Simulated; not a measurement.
# LaSe, r2SCAN +U: a self-consistent calculation at fixed positions

Program: an electronic-structure code (development build), plane waves with its own PAW datasets. The cell is a known structure type with other elements put in, at an estimated volume. It was generated, and needn't be a real material.

## Input

Lengths are in Å, energies in eV and positions fractional. Keys for the starting density, mixing and convergence are left out.

```yaml
crystal:
  lattice:
    - [0.0, 3.099145, 3.099145]
    - [3.099145, 0.0, 3.099145]
    - [3.099145, 3.099145, 0.0]
  atoms:
    - { symbol: La, position: [0.0, 0.0, 0.0] }
    - { symbol: Se, position: [0.5, 0.5, 0.5] }
kpoints:
  mp_grid: { grid: [5, 5, 5], shift: [0.0, 0.0, 0.0] }
magnetization:
  spin_polarized: false
scf:
  occupations: { method: fermi_dirac, width: 0.0854 }
  lower_state_search: "off"
hamiltonian:
  pseudopotentials: { kind: paw }
  xc: r2scan
  hubbard:
    projectors: all-electron-ortho-atomic
    sites: [{ species: La, l: f, u_eff: 5.63 }]
basis:
  ecutwfc: 500
```

## Result

- Free energy: -11746.9339 eV per cell, -5873.4669 eV per atom (its zero depends on the PAW datasets)
- Energy extrapolated to zero smearing: -11746.9190 eV per cell
- Valence electrons: 27
- k-points at the start of the run: 10
- Spin: not polarised

Electrons near each atom are the smooth valence density's integral over a sphere (radii in Å: La 1.40, Se 1.40). The spheres may overlap, only waves up to 11 Å⁻¹ are summed, and the values aren't ionic charges.

| Atom | Electrons |
|---|---|
| La 1 | 8.15 |
| Se 2 | 15.19 |

Eigenvalues of the Hubbard occupation matrices (for one spin):

- La 1 4f: 0.00 0.00 0.00 0.00 0.01 0.01 0.01

Long-wave Fourier components of the smooth valence density, as its integral over the cell times exp(-iG·r), in electrons:

| h k l | d, Å | Re | Im |
|---|---|---|---|
| 0 0 1 | 3.579 | -7.00 | 0.00 |
| 0 1 0 | 3.579 | -7.00 | 0.00 |
| 1 0 0 | 3.579 | -7.00 | 0.00 |
| 1 1 1 | 3.579 | -7.00 | 0.00 |
| 0 1 1 | 3.099 | 15.3 | 0.00 |
| 1 0 1 | 3.099 | 15.3 | 0.00 |
| 1 1 0 | 3.099 | 15.3 | 0.00 |
| 0 1 -1 | 2.191 | 10.4 | 0.00 |
| 1 0 -1 | 2.191 | 10.4 | 0.00 |
| 1 1 2 | 2.191 | 10.4 | 0.00 |
| 1 2 1 | 2.191 | 10.4 | 0.00 |
| 1 -1 0 | 2.191 | 10.4 | 0.00 |
| 2 1 1 | 2.191 | 10.4 | 0.00 |
| 0 1 2 | 1.869 | -6.14 | 0.00 |

This state isn't known to be the ground state.
